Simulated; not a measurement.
# Ga7N8, PBE: a self-consistent calculation at fixed positions

Program: an electronic-structure code (development build), plane waves with its own PAW datasets. The cell is a crystal's, with a point defect. It was generated, and needn't be a real material.

## Input

Lengths are in Å, energies in eV and positions fractional. Keys for the starting density, mixing and convergence are left out.

```yaml
crystal:
  lattice:
    - [0.0, 4.52728324, 4.52728324]
    - [4.52728324, 0.0, 4.52728324]
    - [4.52728324, 4.52728324, 0.0]
  atoms:
    - { symbol: Ga, position: [0.0, 0.0, 0.5] }
    - { symbol: Ga, position: [0.0, 0.5, 0.0] }
    - { symbol: Ga, position: [0.0, 0.5, 0.5] }
    - { symbol: Ga, position: [0.5, 0.0, 0.0] }
    - { symbol: Ga, position: [0.5, 0.0, 0.5] }
    - { symbol: Ga, position: [0.5, 0.5, 0.0] }
    - { symbol: Ga, position: [0.5, 0.5, 0.5] }
    - { symbol: "N", position: [0.124813836, 0.124813836, 0.124813836], spin: 0.5 }
    - { symbol: "N", position: [0.124813836, 0.124813836, 0.625558491], spin: 0.5 }
    - { symbol: "N", position: [0.124813836, 0.625558491, 0.124813836], spin: 0.5 }
    - { symbol: "N", position: [0.125, 0.625, 0.625] }
    - { symbol: "N", position: [0.625558491, 0.124813836, 0.124813836], spin: 0.5 }
    - { symbol: "N", position: [0.625, 0.125, 0.625] }
    - { symbol: "N", position: [0.625, 0.625, 0.125] }
    - { symbol: "N", position: [0.625, 0.625, 0.625] }
kpoints:
  mp_grid: { grid: [4, 4, 4], shift: [0.0, 0.0, 0.0] }
magnetization:
  spin_polarized: true
scf:
  occupations: { method: gaussian, width: 0.0439 }
hamiltonian:
  pseudopotentials: { kind: paw }
  xc: pbe
basis:
  ecutwfc: 420
total_charge: -1
```

## Result

- Free energy: -29545.0686 eV per cell, -1969.6712 eV per atom (its zero depends on the PAW datasets)
- Energy extrapolated to zero smearing: -29545.0682 eV per cell
- Valence electrons: 132
- k-points at the start of the run: 8
- Spin: collinear
- Total spin moment of the cell: about 2.0 μB

Electrons near each atom are the smooth valence density's integral over a sphere (radii in Å: Ga 1.40, N 1.02). The spheres may overlap, only waves up to 11 Å⁻¹ are summed, and the values aren't ionic charges. The spin moments are the program's own, from other spheres that don't overlap.

| Atom | Electrons | Spin moment, μB |
|---|---|---|
| Ga 1 | 12.92 | 0.00 |
| Ga 2 | 12.92 | 0.00 |
| Ga 3 | 12.92 | 0.00 |
| Ga 4 | 12.92 | 0.00 |
| Ga 5 | 12.92 | 0.00 |
| Ga 6 | 12.92 | 0.00 |
| Ga 7 | 12.96 | 0.00 |
| N 8 | 4.79 | 0.40 |
| N 9 | 4.79 | 0.40 |
| N 10 | 4.79 | 0.40 |
| N 11 | 5.01 | 0.00 |
| N 12 | 4.79 | 0.40 |
| N 13 | 5.01 | 0.00 |
| N 14 | 5.01 | 0.00 |
| N 15 | 5.01 | 0.00 |

Long-wave Fourier components of the smooth valence density, as its integral over the cell times exp(-iG·r), in electrons:

| h k l | d, Å | Re | Im |
|---|---|---|---|
| 0 0 1 | 5.228 | -11.1 | 0.00 |
| 0 1 0 | 5.228 | -11.1 | 0.00 |
| 1 0 0 | 5.228 | -11.1 | 0.00 |
| 1 1 1 | 5.228 | -11.1 | 0.00 |
| 0 1 1 | 4.527 | -10.6 | 0.00 |
| 1 0 1 | 4.527 | -10.6 | 0.00 |
| 1 1 0 | 4.527 | -10.6 | 0.00 |
| 0 1 -1 | 3.201 | -9.28 | 0.00 |
| 1 0 -1 | 3.201 | -9.28 | 0.00 |
| 1 1 2 | 3.201 | -9.28 | 0.00 |
| 1 2 1 | 3.201 | -9.28 | 0.00 |
| 1 -1 0 | 3.201 | -9.28 | 0.00 |
| 2 1 1 | 3.201 | -9.28 | 0.00 |
| 1 1 -1 | 2.730 | -8.47 | -0.10 |

This state isn't known to be the ground state.
